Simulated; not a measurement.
# Au3Cd3Ce3, a composed functional: a self-consistent calculation at fixed positions

Program: an electronic-structure code (development build), plane waves with its own PAW datasets. The cell is strained, with displaced atoms. It was generated, and needn't be a real material.

## Input

Lengths are in Å, energies in eV and positions fractional. Keys for the starting density, mixing and convergence are left out.

```yaml
crystal:
  lattice:
    - [7.822256, -0.183442, 0.127909]
    - [-4.069993, 6.711154, -0.17197]
    - [0.066986, -0.065319, 4.163182]
  atoms:
    - { symbol: Au, position: [0.992368, 0.993396, 0.001267] }
    - { symbol: Cd, position: [0.756591, 0.007627, 0.482691] }
    - { symbol: Cd, position: [0.244921, 0.248732, 0.511892] }
    - { symbol: Cd, position: [0.00026, 0.739589, 0.506335] }
    - { symbol: Au, position: [0.328213, 0.666627, 0.502476] }
    - { symbol: Au, position: [0.669243, 0.336229, 0.495307] }
    - { symbol: Ce, position: [0.404129, 0.004927, 0.006455] }
    - { symbol: Ce, position: [0.593122, 0.598, 0.000189] }
    - { symbol: Ce, position: [0.001289, 0.410209, 0.002538] }
kpoints:
  mp_grid: { grid: [3, 3, 4], shift: [0.5, 0.5, 0.5] }
magnetization:
  spin_polarized: false
scf:
  occupations: { method: fermi_dirac }
  lower_state_search: "off"
hamiltonian:
  pseudopotentials: { kind: paw }
  xc: { exchange: rpw86, correlation: lyp }
basis:
  ecutwfc: 420
```

## Result

- Free energy: -84425.8175 eV per cell, -9380.6464 eV per atom (its zero depends on the PAW datasets)
- Energy extrapolated to zero smearing: -84425.4378 eV per cell
- Valence electrons: 153
- k-points at the start of the run: 18
- Spin: not polarised

Electrons near each atom are the smooth valence density's integral over a sphere (radii in Å: Au 1.40, Cd 1.40, Ce 1.40). The spheres may overlap, only waves up to 11 Å⁻¹ are summed, and the values aren't ionic charges.

| Atom | Electrons |
|---|---|
| Au 1 | 17.98 |
| Cd 2 | 18.90 |
| Cd 3 | 18.89 |
| Cd 4 | 18.91 |
| Au 5 | 17.97 |
| Au 6 | 17.97 |
| Ce 7 | 9.33 |
| Ce 8 | 9.33 |
| Ce 9 | 9.35 |

Long-wave Fourier components of the smooth valence density, as its integral over the cell times exp(-iG·r), in electrons:

| h k l | d, Å | Re | Im |
|---|---|---|---|
| 1 -1 0 | 6.868 | 10.3 | 0.10 |
| 0 1 0 | 6.612 | 10.5 | 0.06 |
| 1 0 0 | 6.593 | 14.0 | 0.43 |
| 0 0 1 | 4.160 | -41.6 | -0.64 |
| 1 -2 0 | 3.918 | 18.3 | 19.6 |
| 2 -1 0 | 3.906 | 17.7 | -16.0 |
| 1 1 0 | 3.764 | 18.2 | 18.7 |
| 1 -1 1 | 3.629 | 11.3 | 1.24 |
| 0 1 -1 | 3.571 | 9.28 | 3.04 |
| 1 0 1 | 3.536 | 9.48 | 1.35 |
| 1 0 -1 | 3.501 | 3.19 | 0.07 |
| 1 -1 -1 | 3.491 | 7.91 | -1.44 |
| 0 1 1 | 3.473 | 8.89 | -0.56 |
| 2 -2 0 | 3.434 | -4.30 | 2.80 |

This state isn't known to be the ground state.
